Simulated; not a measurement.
# Cu2Br6Cs2, PBEsol: a self-consistent calculation at fixed positions

Program: an electronic-structure code (development build), plane waves with its own PAW datasets. The cell is a known structure type with other elements put in, at an estimated volume. It was generated, and needn't be a real material.

## Input

Lengths are in Å, energies in eV and positions fractional. Keys for the starting density, mixing and convergence are left out.

```yaml
crystal:
  lattice:
    - [5.20418395, 0.0, 0.0]
    - [0.0, 5.20418395, 0.0]
    - [0.0, 0.0, 10.4083679]
  atoms:
    - { symbol: Cu, position: [0.0, 0.0, 0.0], spin: 1.0 }
    - { symbol: Cu, position: [0.0, 0.0, 0.5], spin: 1.0 }
    - { symbol: Br, position: [0.5, 0.0, 0.0] }
    - { symbol: Br, position: [0.5, 0.0, 0.5] }
    - { symbol: Br, position: [0.0, 0.5, 0.0] }
    - { symbol: Br, position: [0.0, 0.5, 0.5] }
    - { symbol: Br, position: [0.0, 0.0, 0.25] }
    - { symbol: Br, position: [0.0, 0.0, 0.75] }
    - { symbol: Cs, position: [0.5, 0.5, 0.25] }
    - { symbol: Cs, position: [0.5, 0.5, 0.75] }
kpoints:
  mp_grid: { grid: [4, 4, 2], shift: [0.5, 0.5, 0.0] }
magnetization:
  spin_polarized: true
scf:
  occupations: { method: fermi_dirac, width: 0.0958 }
hamiltonian:
  pseudopotentials: { kind: paw }
  xc: pbesol
basis:
  ecutwfc: 420
```

## Result

- Free energy: -40777.1487 eV per cell, -4077.7149 eV per atom (its zero depends on the PAW datasets)
- Energy extrapolated to zero smearing: -40777.0945 eV per cell
- Valence electrons: 98
- k-points at the start of the run: 6
- Spin: collinear, with every site's spin moment under 0.01 μB

Electrons near each atom are the smooth valence density's integral over a sphere (radii in Å: Cu 1.40, Br 1.40, Cs 1.40). The spheres may overlap, only waves up to 11 Å⁻¹ are summed, and the values aren't ionic charges.

| Atom | Electrons |
|---|---|
| Cu 1 | 18.25 |
| Cu 2 | 18.25 |
| Br 3 | 6.03 |
| Br 4 | 6.03 |
| Br 5 | 6.03 |
| Br 6 | 6.03 |
| Br 7 | 6.05 |
| Br 8 | 6.05 |
| Cs 9 | 6.64 |
| Cs 10 | 6.64 |

Long-wave Fourier components of the smooth valence density, as the integral over the cell of the density times exp(-iG·r), in electrons:

| h k l | d, Å | Re | Im |
|---|---|---|---|
| 0 0 2 | 5.204 | 32.5 | 0.00 |
| 0 1 0 | 5.204 | 32.6 | 0.00 |
| 1 0 0 | 5.204 | 32.6 | 0.00 |
| 0 1 2 | 3.680 | 31.8 | 0.00 |
| 0 1 -2 | 3.680 | 31.8 | 0.00 |
| 1 0 2 | 3.680 | 31.8 | 0.00 |
| 1 0 -2 | 3.680 | 31.8 | 0.00 |
| 1 1 0 | 3.680 | 31.8 | 0.00 |
| 1 -1 0 | 3.680 | 31.8 | 0.00 |
| 1 1 2 | 3.005 | 5.87 | 0.00 |
| 1 1 -2 | 3.005 | 5.87 | 0.00 |
| 1 -1 2 | 3.005 | 5.87 | 0.00 |
| 1 -1 -2 | 3.005 | 5.87 | 0.00 |
| 0 0 4 | 2.602 | 43.6 | 0.00 |

This state isn't known to be the ground state.
